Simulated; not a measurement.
# Na2SbCl6, PBE: a self-consistent calculation at fixed positions

Program: an electronic-structure code (development build), plane waves with its own PAW datasets. The cell is a crystal's, with a point defect. It was generated, and needn't be a real material.

## Input

Lengths are in Å, energies in eV and positions fractional. Keys for the starting density, mixing and convergence are left out.

```yaml
crystal:
  lattice:
    - [-0.037034, 4.985914, 5.03282]
    - [5.070204, -0.129018, 5.124805]
    - [4.978974, 4.986668, -0.037788]
  atoms:
    - { symbol: Na, position: [0.23829, 0.214154, 0.334124] }
    - { symbol: Na, position: [0.752327, 0.727311, 0.760625] }
    - { symbol: Sb, position: [0.985141, 0.022727, 0.018469] }
    - { symbol: Cl, position: [0.792494, 0.230177, 0.246136] }
    - { symbol: Cl, position: [0.285498, 0.708492, 0.293182] }
    - { symbol: Cl, position: [0.18893, 0.758267, 0.748685] }
    - { symbol: Cl, position: [0.761731, 0.222455, 0.752263] }
    - { symbol: Cl, position: [0.30585, 0.225512, 0.691922] }
    - { symbol: Cl, position: [0.743192, 0.770949, 0.241705] }
kpoints:
  mp_grid: { grid: [3, 3, 3], shift: [0.0, 0.0, 0.0] }
magnetization:
  spin_polarized: false
scf:
  occupations: { method: fermi_dirac }
  lower_state_search: "off"
hamiltonian:
  pseudopotentials: { kind: paw }
  xc: pbe
total_charge: -2
basis:
  ecutwfc: 420
```

## Result

- Free energy: -15934.9028 eV per cell, -1770.5448 eV per atom (its zero depends on the PAW datasets)
- Energy extrapolated to zero smearing: -15934.8434 eV per cell
- Valence electrons: 77
- k-points at the start of the run: 14
- Spin: not polarised

Electrons near each atom are the smooth valence density's integral over a sphere (radii in Å: Na 1.40, Sb 1.40, Cl 1.28). The spheres may overlap, only waves up to 11 Å⁻¹ are summed, and the values aren't ionic charges.

| Atom | Electrons |
|---|---|
| Na 1 | 8.16 |
| Na 2 | 8.13 |
| Sb 3 | 13.26 |
| Cl 4 | 6.41 |
| Cl 5 | 6.22 |
| Cl 6 | 6.26 |
| Cl 7 | 6.28 |
| Cl 8 | 6.25 |
| Cl 9 | 6.27 |

Long-wave Fourier components of the smooth valence density, as its integral over the cell times exp(-iG·r), in electrons:

| h k l | d, Å | Re | Im |
|---|---|---|---|
| 0 1 0 | 5.967 | 15.4 | -1.51 |
| 1 0 0 | 5.825 | 13.8 | 1.58 |
| 0 0 1 | 5.825 | 5.72 | -0.42 |
| 1 1 1 | 5.768 | 11.3 | -2.32 |
| 1 1 0 | 5.096 | 7.93 | -0.44 |
| 1 0 1 | 5.048 | 8.56 | 8.34 |
| 0 1 1 | 5.042 | 7.04 | 1.31 |
| 0 1 -1 | 3.633 | 13.9 | 4.91 |
| 1 -1 0 | 3.613 | 15.6 | 1.70 |
| 1 2 1 | 3.603 | 15.0 | -2.41 |
| 1 0 -1 | 3.566 | 15.4 | 8.91 |
| 2 1 1 | 3.542 | 14.2 | 2.35 |
| 1 1 2 | 3.523 | 13.1 | -4.71 |
| 1 2 0 | 3.105 | 5.40 | -2.44 |

This state isn't known to be the ground state.
